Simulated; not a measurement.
# B2La2N2Ni2, r2SCAN +U: a self-consistent calculation at fixed positions

Program: an electronic-structure code (development build), plane waves with its own PAW datasets. The cell matches entry 1511203 of the Crystallography Open Database, at 1.040 times its volume per atom.

## Input

Lengths are in Å, energies in eV and positions fractional. Keys for the starting density, mixing and convergence are left out.

```yaml
crystal:
  lattice:
    - [3.77916476, 0.0, 0.0]
    - [0.0, 3.77916476, 0.0]
    - [0.0, 0.0, 7.74070209]
  atoms:
    - { symbol: B, position: [0.75, 0.75, 0.44] }
    - { symbol: B, position: [0.25, 0.25, 0.56] }
    - { symbol: La, position: [0.25, 0.25, 0.17] }
    - { symbol: La, position: [0.75, 0.75, 0.83] }
    - { symbol: "N", position: [0.75, 0.75, 0.18] }
    - { symbol: "N", position: [0.25, 0.25, 0.82] }
    - { symbol: Ni, position: [0.75, 0.25, 0.5] }
    - { symbol: Ni, position: [0.25, 0.75, 0.5] }
kpoints:
  mp_grid: { grid: [5, 5, 3], shift: [0.5, 0.5, 0.0] }
magnetization:
  spin_polarized: true
scf:
  occupations: { method: fermi_dirac }
hamiltonian:
  pseudopotentials: { kind: paw }
  xc: r2scan
  hubbard:
    projectors: all-electron-ortho-atomic
    sites: [{ species: Ni, l: d, u_eff: 4.79 }]
basis:
  ecutwfc: 500
```

## Result

- Free energy: -25302.9246 eV per cell, -3162.8656 eV per atom (its zero depends on the PAW datasets)
- Energy extrapolated to zero smearing: -25302.8901 eV per cell
- Valence electrons: 74
- k-points at the start of the run: 12
- Spin: collinear, with every site's spin moment under 0.01 μB

Electrons near each atom are the smooth valence density's integral over a sphere (radii in Å: B 1.15, La 1.40, N 1.02, Ni 1.38). The spheres may overlap, only waves up to 11 Å⁻¹ are summed, and the values aren't ionic charges.

| Atom | Electrons |
|---|---|
| B 1 | 3.05 |
| B 2 | 3.05 |
| La 3 | 8.24 |
| La 4 | 8.24 |
| N 5 | 4.70 |
| N 6 | 4.70 |
| Ni 7 | 18.60 |
| Ni 8 | 18.60 |

Long-wave Fourier components of the smooth valence density, as its integral over the cell times exp(-iG·r), in electrons:

| h k l | d, Å | Re | Im |
|---|---|---|---|
| 0 0 1 | 7.741 | -26.4 | 0.00 |
| 0 0 2 | 3.870 | 21.7 | 0.00 |
| 0 1 1 | 3.396 | -0.47 | 0.00 |
| 0 1 -1 | 3.396 | 0.47 | 0.00 |
| 1 0 1 | 3.396 | -0.47 | 0.00 |
| 1 0 -1 | 3.396 | 0.47 | 0.00 |
| 0 1 2 | 2.704 | -2.06 | 0.00 |
| 0 1 -2 | 2.704 | 2.06 | 0.00 |
| 1 0 2 | 2.704 | -2.06 | 0.00 |
| 1 0 -2 | 2.704 | 2.06 | 0.00 |
| 1 1 0 | 2.672 | 11.0 | 0.00 |
| 1 -1 0 | 2.672 | -11.0 | 0.00 |
| 0 0 3 | 2.580 | -38.4 | 0.00 |
| 1 1 1 | 2.526 | -28.5 | 0.00 |

This state isn't known to be the ground state.
